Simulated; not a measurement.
# AsCu2, r2SCAN: a self-consistent calculation at fixed positions

Program: an electronic-structure code (development build), plane waves with its own PAW datasets. The cell is a known structure type with other elements put in, then strained and with its atoms displaced. It was generated, and needn't be a real material.

## Input

Lengths are in Å, energies in eV and positions fractional. Keys for the starting density, mixing and convergence are left out.

```yaml
crystal:
  lattice:
    - [2.140633, 3.713493, -0.003257]
    - [-1.959695, 3.609029, 0.007196]
    - [-0.008273, 0.0018, 3.313327]
  atoms:
    - { symbol: As, position: [0.0512, 0.944875, 0.006017] }
    - { symbol: Cu, position: [0.32589, 0.287288, 0.50279] }
    - { symbol: Cu, position: [0.705256, 0.617872, 0.469867] }
kpoints:
  mp_grid: { grid: [5, 5, 5], shift: [0.0, 0.5, 0.5] }
magnetization:
  spin_polarized: false
scf:
  occupations: { method: gaussian, width: 0.0217 }
  lower_state_search: "off"
hamiltonian:
  pseudopotentials: { kind: paw }
  xc: r2scan
basis:
  ecutwfc: 500
```

## Result

- Free energy: -18125.6459 eV per cell, -6041.8820 eV per atom (its zero depends on the PAW datasets)
- Energy extrapolated to zero smearing: -18125.6457 eV per cell
- Valence electrons: 53
- k-points at the start of the run: 63
- Spin: not polarised

Electrons near each atom are the smooth valence density's integral over a sphere (radii in Å: As 1.40, Cu 1.40). The spheres may overlap, only waves up to 11 Å⁻¹ are summed, and the values aren't ionic charges.

| Atom | Electrons |
|---|---|
| As 1 | 13.76 |
| Cu 2 | 18.48 |
| Cu 3 | 18.47 |

Long-wave Fourier components of the smooth valence density, as its integral over the cell times exp(-iG·r), in electrons:

| h k l | d, Å | Re | Im |
|---|---|---|---|
| 1 1 0 | 3.658 | -7.73 | -3.57 |
| 1 0 0 | 3.653 | -0.94 | -2.41 |
| 0 1 0 | 3.500 | -4.74 | -0.90 |
| 0 0 1 | 3.313 | -19.4 | -3.01 |
| 1 0 -1 | 2.459 | 15.3 | -3.71 |
| 1 1 1 | 2.457 | 22.0 | 3.83 |
| 1 1 -1 | 2.454 | 26.7 | 2.62 |
| 1 0 1 | 2.450 | 20.2 | -3.15 |
| 0 1 1 | 2.412 | 22.4 | 8.35 |
| 0 1 -1 | 2.400 | 18.4 | 5.43 |
| 2 1 0 | 2.143 | 30.2 | 0.17 |
| 1 2 0 | 2.051 | 27.0 | 13.7 |
| 1 -1 0 | 2.048 | 26.9 | -13.3 |
| 2 2 0 | 1.829 | 1.62 | -1.71 |

This state isn't known to be the ground state.
